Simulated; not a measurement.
# Ru6B4, PBE: a self-consistent calculation at fixed positions

Program: an electronic-structure code (development build), plane waves with its own PAW datasets. The cell is a stack of two films. It was generated, and needn't be a real material.

## Input

Lengths are in Å, energies in eV and positions fractional. Keys for the starting density, mixing and convergence are left out.

```yaml
crystal:
  lattice:
    - [4.550781, -0.007174, 0.003178]
    - [-0.004467, 2.829991, 0.000139]
    - [0.006609, 0.000466, 9.478197]
  atoms:
    - { symbol: Ru, position: [0.564468, 0.969618, 0.152275] }
    - { symbol: Ru, position: [0.54563, 0.457852, 0.389498] }
    - { symbol: Ru, position: [0.034244, 0.521116, 0.077329] }
    - { symbol: Ru, position: [0.042062, 0.989777, 0.316798] }
    - { symbol: B, position: [0.832675, 0.629697, 0.826899] }
    - { symbol: B, position: [0.191659, 0.581624, 0.83476] }
    - { symbol: B, position: [0.344189, 0.104898, 0.705685] }
    - { symbol: B, position: [0.73333, 0.140196, 0.701226] }
    - { symbol: Ru, position: [0.036111, 0.628862, 0.601449] }
    - { symbol: Ru, position: [0.508329, 0.157843, 0.929275] }
kpoints:
  mp_grid: { grid: [4, 6, 2], shift: [0.0, 0.0, 0.5] }
magnetization:
  spin_polarized: false
scf:
  occupations: { method: fermi_dirac }
  lower_state_search: "off"
hamiltonian:
  pseudopotentials: { kind: paw }
  xc: pbe
basis:
  ecutwfc: 420
```

## Result

- Free energy: -35892.6262 eV per cell, -3589.2626 eV per atom (its zero depends on the PAW datasets)
- Energy extrapolated to zero smearing: -35892.5002 eV per cell
- Valence electrons: 108
- k-points at the start of the run: 24
- Spin: not polarised

Electrons near each atom are the smooth valence density's integral over a sphere (radii in Å: Ru 1.40, B 1.15). The spheres may overlap, only waves up to 11 Å⁻¹ are summed, and the values aren't ionic charges.

| Atom | Electrons |
|---|---|
| Ru 1 | 15.53 |
| Ru 2 | 14.97 |
| Ru 3 | 15.16 |
| Ru 4 | 15.10 |
| B 5 | 3.21 |
| B 6 | 3.24 |
| B 7 | 3.02 |
| B 8 | 3.10 |
| Ru 9 | 15.35 |
| Ru 10 | 15.81 |

Long-wave Fourier components of the smooth valence density, as its integral over the cell times exp(-iG·r), in electrons:

| h k l | d, Å | Re | Im |
|---|---|---|---|
| 0 0 1 | 9.478 | 6.87 | -17.3 |
| 0 0 2 | 4.739 | 2.54 | -1.56 |
| 1 0 0 | 4.551 | 0.93 | 0.59 |
| 1 0 1 | 4.105 | -7.79 | 3.93 |
| 1 0 -1 | 4.100 | -14.0 | -0.78 |
| 1 0 2 | 3.285 | -4.11 | -18.6 |
| 1 0 -2 | 3.280 | -1.87 | 16.9 |
| 0 0 3 | 3.159 | 11.1 | -1.01 |
| 0 1 0 | 2.830 | -1.28 | -0.13 |
| 0 1 1 | 2.712 | 8.50 | -14.0 |
| 0 1 -1 | 2.712 | 7.30 | 0.02 |
| 1 0 3 | 2.597 | 14.6 | -1.20 |
| 1 0 -3 | 2.594 | 7.84 | -7.78 |
| 0 1 2 | 2.430 | 0.16 | 1.31 |

This state isn't known to be the ground state.
